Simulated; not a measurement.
# LaCo2Si2, PBE with spin-orbit coupling: a self-consistent calculation at fixed positions

Program: an electronic-structure code (development build), plane waves with its own PAW datasets. The cell is a known structure type with other elements put in, at an estimated volume. It was generated, and needn't be a real material.

## Input

Lengths are in Å, energies in eV and positions fractional. Keys for the starting density, mixing and convergence are left out.

```yaml
crystal:
  lattice:
    - [0.0, 3.920493, 0.0]
    - [3.920493, 0.0, 0.0]
    - [1.960247, 1.960247, -5.537943]
  atoms:
    - { symbol: La, position: [0.0, 0.0, 0.0] }
    - { symbol: Co, position: [0.75, 0.25, 0.5] }
    - { symbol: Co, position: [0.25, 0.75, 0.5] }
    - { symbol: Si, position: [0.375, 0.375, 0.25] }
    - { symbol: Si, position: [0.625, 0.625, 0.75] }
kpoints:
  mp_grid: { grid: [5, 5, 3], shift: [0.0, 0.0, 0.0] }
magnetization:
  noncollinear: true
  spin_orbit: true
scf:
  occupations: { method: fermi_dirac }
hamiltonian:
  pseudopotentials: { kind: paw_fr }
  xc: pbe
basis:
  ecutwfc: 420
```

## Result

- Free energy: -17782.9172 eV per cell, -3556.5834 eV per atom (its zero depends on the PAW datasets)
- Energy extrapolated to zero smearing: -17782.8464 eV per cell
- Valence electrons: 53
- k-points at the start of the run: 24
- Spin: spinor wavefunctions, with every site's spin moment under 0.01 μB

Electrons near each atom are the smooth valence density's integral over a sphere (radii in Å: La 1.40, Co 1.39, Si 1.40). The spheres may overlap, only waves up to 11 Å⁻¹ are summed, and the values aren't ionic charges.

| Atom | Electrons |
|---|---|
| La 1 | 8.24 |
| Co 2 | 16.74 |
| Co 3 | 16.74 |
| Si 4 | 3.52 |
| Si 5 | 3.52 |

Long-wave Fourier components of the smooth valence density, as its integral over the cell times exp(-iG·r), in electrons:

| h k l | d, Å | Re | Im |
|---|---|---|---|
| 0 0 1 | 5.538 | -23.0 | 0.00 |
| 0 1 1 | 3.696 | 3.02 | 0.00 |
| 1 0 1 | 3.696 | 3.02 | 0.00 |
| 0 1 0 | 3.696 | 3.02 | 0.00 |
| 1 0 0 | 3.696 | 3.02 | 0.00 |
| 1 -1 0 | 2.772 | -19.1 | 0.00 |
| 1 1 1 | 2.772 | -19.1 | 0.00 |
| 0 0 2 | 2.769 | 25.7 | 0.00 |
| 0 1 2 | 2.688 | 4.29 | 0.00 |
| 0 1 -1 | 2.688 | 4.29 | 0.00 |
| 1 0 2 | 2.688 | 4.29 | 0.00 |
| 1 0 -1 | 2.688 | 4.29 | 0.00 |
| 1 1 2 | 2.479 | 25.1 | 0.00 |
| 1 -1 1 | 2.479 | 25.1 | 0.00 |

This state isn't known to be the ground state.
